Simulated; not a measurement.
# Se8Sr3Ge2Ni, BLYP: a self-consistent calculation at fixed positions

Program: an electronic-structure code (development build), plane waves with its own PAW datasets. The cell is a crystal's, with a point defect. It was generated, and needn't be a real material.

## Input

Lengths are in Å, energies in eV and positions fractional. Keys for the starting density, mixing and convergence are left out.

```yaml
crystal:
  lattice:
    - [-10.413204, 0.032153, -0.004952]
    - [0.018266, -5.323305, 3.741291]
    - [-0.014697, 5.335493, 3.75863]
  atoms:
    - { symbol: Se, position: [0.43059, 0.148113, 0.571637] }
    - { symbol: Se, position: [0.560031, 0.599781, 0.170765] }
    - { symbol: Se, position: [0.067771, 0.125536, 0.552529] }
    - { symbol: Se, position: [0.940771, 0.557199, 0.130294] }
    - { symbol: Sr, position: [0.758384, 0.359409, 0.749287] }
    - { symbol: Sr, position: [0.260624, 0.708901, 0.349406] }
    - { symbol: Se, position: [0.745945, 0.835007, 0.697391] }
    - { symbol: Se, position: [0.251678, 0.694408, 0.840709] }
    - { symbol: Ge, position: [0.76096, 0.756706, 0.297254] }
    - { symbol: Ge, position: [0.268303, 0.304901, 0.746878] }
    - { symbol: Se, position: [0.751601, 0.10678, 0.261865] }
    - { symbol: Se, position: [0.262581, 0.274314, 0.125789] }
    - { symbol: Sr, position: [0.997476, 0.9991, 0.003539] }
    - { symbol: Ni, position: [0.504761, 0.992693, 0.98135] }
kpoints:
  mp_grid: { grid: [2, 3, 3], shift: [0.5, 0.0, 0.0] }
magnetization:
  spin_polarized: false
scf:
  occupations: { method: fermi_dirac }
  lower_state_search: "off"
hamiltonian:
  pseudopotentials: { kind: paw }
  xc: blyp
basis:
  ecutwfc: 420
```

## Result

- Free energy: -68981.2112 eV per cell, -4927.2294 eV per atom (its zero depends on the PAW datasets)
- Energy extrapolated to zero smearing: -68981.0316 eV per cell
- Valence electrons: 204
- k-points at the start of the run: 9
- Spin: not polarised

Electrons near each atom are the smooth valence density's integral over a sphere (radii in Å: Se 1.40, Sr 1.40, Ge 1.40, Ni 1.38). The spheres may overlap, only waves up to 11 Å⁻¹ are summed, and the values aren't ionic charges.

| Atom | Electrons |
|---|---|
| Se 1 | 15.21 |
| Se 2 | 14.96 |
| Se 3 | 14.98 |
| Se 4 | 15.06 |
| Sr 5 | 7.97 |
| Sr 6 | 8.03 |
| Se 7 | 15.00 |
| Se 8 | 15.02 |
| Ge 9 | 13.13 |
| Ge 10 | 13.24 |
| Se 11 | 15.06 |
| Se 12 | 15.05 |
| Sr 13 | 7.98 |
| Ni 14 | 16.77 |

Long-wave Fourier components of the smooth valence density, as its integral over the cell times exp(-iG·r), in electrons:

| h k l | d, Å | Re | Im |
|---|---|---|---|
| 1 0 0 | 10.413 | -10.6 | -0.86 |
| 0 0 1 | 6.143 | 18.1 | -7.33 |
| 0 1 0 | 6.124 | 18.9 | -2.48 |
| 0 1 -1 | 5.329 | -26.1 | 0.56 |
| 1 0 1 | 5.297 | 18.0 | -7.41 |
| 1 -1 0 | 5.289 | 19.7 | 11.6 |
| 1 0 -1 | 5.285 | -32.9 | -1.93 |
| 1 1 0 | 5.269 | -36.8 | 10.1 |
| 2 0 0 | 5.207 | -31.4 | 7.48 |
| 1 -1 1 | 4.756 | -15.4 | -1.44 |
| 1 1 -1 | 4.732 | -3.55 | 2.56 |
| 2 0 1 | 3.977 | 11.4 | -7.43 |
| 2 -1 0 | 3.975 | 7.76 | 3.03 |
| 2 0 -1 | 3.966 | 14.1 | 11.7 |

This state isn't known to be the ground state.
